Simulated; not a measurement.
# Au8Pr4, r2SCAN: a self-consistent calculation at fixed positions

Program: an electronic-structure code (development build), plane waves with its own PAW datasets. The cell matches entry 1510458 of the Crystallography Open Database, at 1.039 times its volume per atom.

## Input

Lengths are in Å, energies in eV and positions fractional. Keys for the starting density, mixing and convergence are left out.

```yaml
crystal:
  lattice:
    - [0.0, 7.13091052, 0.0]
    - [2.36616576, -3.56545526, 4.141803]
    - [-4.73233153, 0.0, 8.283606]
  atoms:
    - { symbol: Au, position: [0.1335, 0.165, 0.0825], spin: 0.0 }
    - { symbol: Au, position: [0.6335, 0.165, 0.5825], spin: 0.0 }
    - { symbol: Au, position: [0.0315, 0.165, 0.5825], spin: 0.0 }
    - { symbol: Au, position: [0.5315, 0.165, 0.0825], spin: 0.0 }
    - { symbol: Au, position: [0.3665, 0.835, 0.4175], spin: 0.0 }
    - { symbol: Au, position: [0.8665, 0.835, 0.9175], spin: 0.0 }
    - { symbol: Au, position: [0.4685, 0.835, 0.9175], spin: 0.0 }
    - { symbol: Au, position: [0.9685, 0.835, 0.4175], spin: 0.0 }
    - { symbol: Pr, position: [0.019, 0.538, 0.769], spin: 2.0 }
    - { symbol: Pr, position: [0.519, 0.538, 0.269], spin: 2.0 }
    - { symbol: Pr, position: [0.481, 0.462, 0.731], spin: 2.0 }
    - { symbol: Pr, position: [0.981, 0.462, 0.231], spin: 2.0 }
kpoints:
  mp_grid: { grid: [4, 5, 3], shift: [0.5, 0.0, 0.0] }
magnetization:
  spin_polarized: true
scf:
  occupations: { method: fermi_dirac }
hamiltonian:
  pseudopotentials: { kind: paw }
  xc: r2scan
basis:
  ecutwfc: 500
```

## Result

- Free energy: -133113.2343 eV per cell, -11092.7695 eV per atom (its zero depends on the PAW datasets)
- Energy extrapolated to zero smearing: -133112.9302 eV per cell
- Valence electrons: 204
- k-points at the start of the run: 30
- Spin: collinear

Electrons near each atom are the smooth valence density's integral over a sphere (radii in Å: Au 1.40, Pr 1.40). The spheres may overlap, only waves up to 11 Å⁻¹ are summed, and the values aren't ionic charges. The spin moments are the program's own, from other spheres that don't overlap.

| Atom | Electrons | Spin moment, μB |
|---|---|---|
| Au 1 | 17.95 | -0.01 |
| Au 2 | 17.95 | -0.01 |
| Au 3 | 17.95 | 0.00 |
| Au 4 | 17.95 | 0.00 |
| Au 5 | 17.95 | -0.01 |
| Au 6 | 17.95 | -0.01 |
| Au 7 | 17.95 | 0.00 |
| Au 8 | 17.95 | 0.00 |
| Pr 9 | 10.41 | 2.42 |
| Pr 10 | 10.41 | 2.42 |
| Pr 11 | 10.41 | 2.42 |
| Pr 12 | 10.41 | 2.42 |

Long-wave Fourier components of the smooth valence density, as its integral over the cell times exp(-iG·r), in electrons:

| h k l | d, Å | Re | Im |
|---|---|---|---|
| 1 0 1 | 5.404 | -26.1 | 0.00 |
| 1 -1 -1 | 5.404 | 26.1 | 0.00 |
| 0 1 2 | 4.142 | -27.8 | 0.00 |
| 0 0 2 | 4.109 | 28.4 | 0.00 |
| 0 1 0 | 4.109 | 28.4 | 0.00 |
| 2 -1 0 | 3.566 | 58.4 | 0.00 |
| 1 0 3 | 2.856 | -34.3 | 0.00 |
| 1 -1 -3 | 2.856 | 34.3 | 0.00 |
| 1 1 1 | 2.856 | -34.3 | 0.00 |
| 1 -2 -1 | 2.856 | 34.3 | 0.00 |
| 2 0 2 | 2.702 | -50.1 | 0.00 |
| 2 -2 -2 | 2.702 | -50.1 | 0.00 |
| 2 -1 2 | 2.693 | 53.3 | 0.00 |
| 2 -1 -2 | 2.693 | 53.3 | 0.00 |

This state isn't known to be the ground state. An open f shell has many self-consistent states, and a run often ends in a higher one.
